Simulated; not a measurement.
# Fe2TiSn, PBE +U with spin-orbit coupling: a self-consistent calculation at fixed positions

Program: an electronic-structure code (development build), plane waves with its own PAW datasets. The cell is strained, with displaced atoms. It was generated, and needn't be a real material.

## Input

Lengths are in Å, energies in eV and positions fractional. Keys for the starting density, mixing and convergence are left out.

```yaml
crystal:
  lattice:
    - [0.062294, 2.947612, 2.930023]
    - [2.893007, -0.009347, 3.001664]
    - [2.971918, 3.098164, -0.088258]
  atoms:
    - { symbol: Fe, position: [0.283211, 0.234063, 0.221924] }
    - { symbol: Fe, position: [0.838357, 0.711861, 0.746121] }
    - { symbol: Ti, position: [0.493501, 0.481452, 0.582418] }
    - { symbol: Sn, position: [0.016798, 0.0277, 0.979614] }
kpoints:
  mp_grid: { grid: [5, 5, 5], shift: [0.5, 0.5, 0.0] }
magnetization:
  noncollinear: true
  spin_orbit: true
scf:
  occupations: { method: gaussian, width: 0.0342 }
hamiltonian:
  pseudopotentials: { kind: paw_fr }
  xc: pbe
  hubbard:
    projectors: all-electron-ortho-atomic
    sites: [{ species: Ti, l: d, u: 4.92, j: 0.34 }]
basis:
  ecutwfc: 420
```

## Result

- Free energy: -17482.4962 eV per cell, -4370.6240 eV per atom (its zero depends on the PAW datasets)
- Energy extrapolated to zero smearing: -17482.4957 eV per cell
- Valence electrons: 58
- k-points at the start of the run: 63
- Spin: spinor wavefunctions, with every site's spin moment under 0.01 μB

Electrons near each atom are the smooth valence density's integral over a sphere (radii in Å: Fe 1.40, Ti 1.40, Sn 1.40). The spheres may overlap, only waves up to 11 Å⁻¹ are summed, and the values aren't ionic charges.

| Atom | Electrons |
|---|---|
| Fe 1 | 16.21 |
| Fe 2 | 16.31 |
| Ti 3 | 11.43 |
| Sn 4 | 12.90 |

Eigenvalues of the Hubbard occupation matrices (spin and orbital together):

- Ti 3 3d: 0.17 0.17 0.18 0.18 0.33 0.33 0.35 0.35 0.42 0.42

Long-wave Fourier components of the smooth valence density, as the integral over the cell of the density times exp(-iG·r), in electrons:

| h k l | d, Å | Re | Im |
|---|---|---|---|
| 0 0 1 | 3.559 | 4.05 | 5.51 |
| 0 1 0 | 3.434 | -0.75 | -2.81 |
| 1 1 1 | 3.426 | -2.97 | 1.97 |
| 1 0 0 | 3.330 | 4.92 | -2.87 |
| 1 0 1 | 3.022 | -6.82 | 3.07 |
| 1 1 0 | 3.007 | -7.37 | 3.75 |
| 0 1 1 | 2.899 | -7.28 | -9.25 |
| 0 1 -1 | 2.190 | 27.9 | 2.70 |
| 1 1 2 | 2.143 | 26.4 | -4.36 |
| 1 0 -1 | 2.091 | 25.0 | -6.71 |
| 1 2 1 | 2.083 | 27.4 | -1.96 |
| 2 1 1 | 2.077 | 24.4 | -10.7 |
| 1 -1 0 | 2.044 | 24.3 | -8.71 |
| 1 0 2 | 1.867 | -2.67 | 5.24 |

A later search on this cell and these settings reached a lower state, so the state above isn't the ground state.
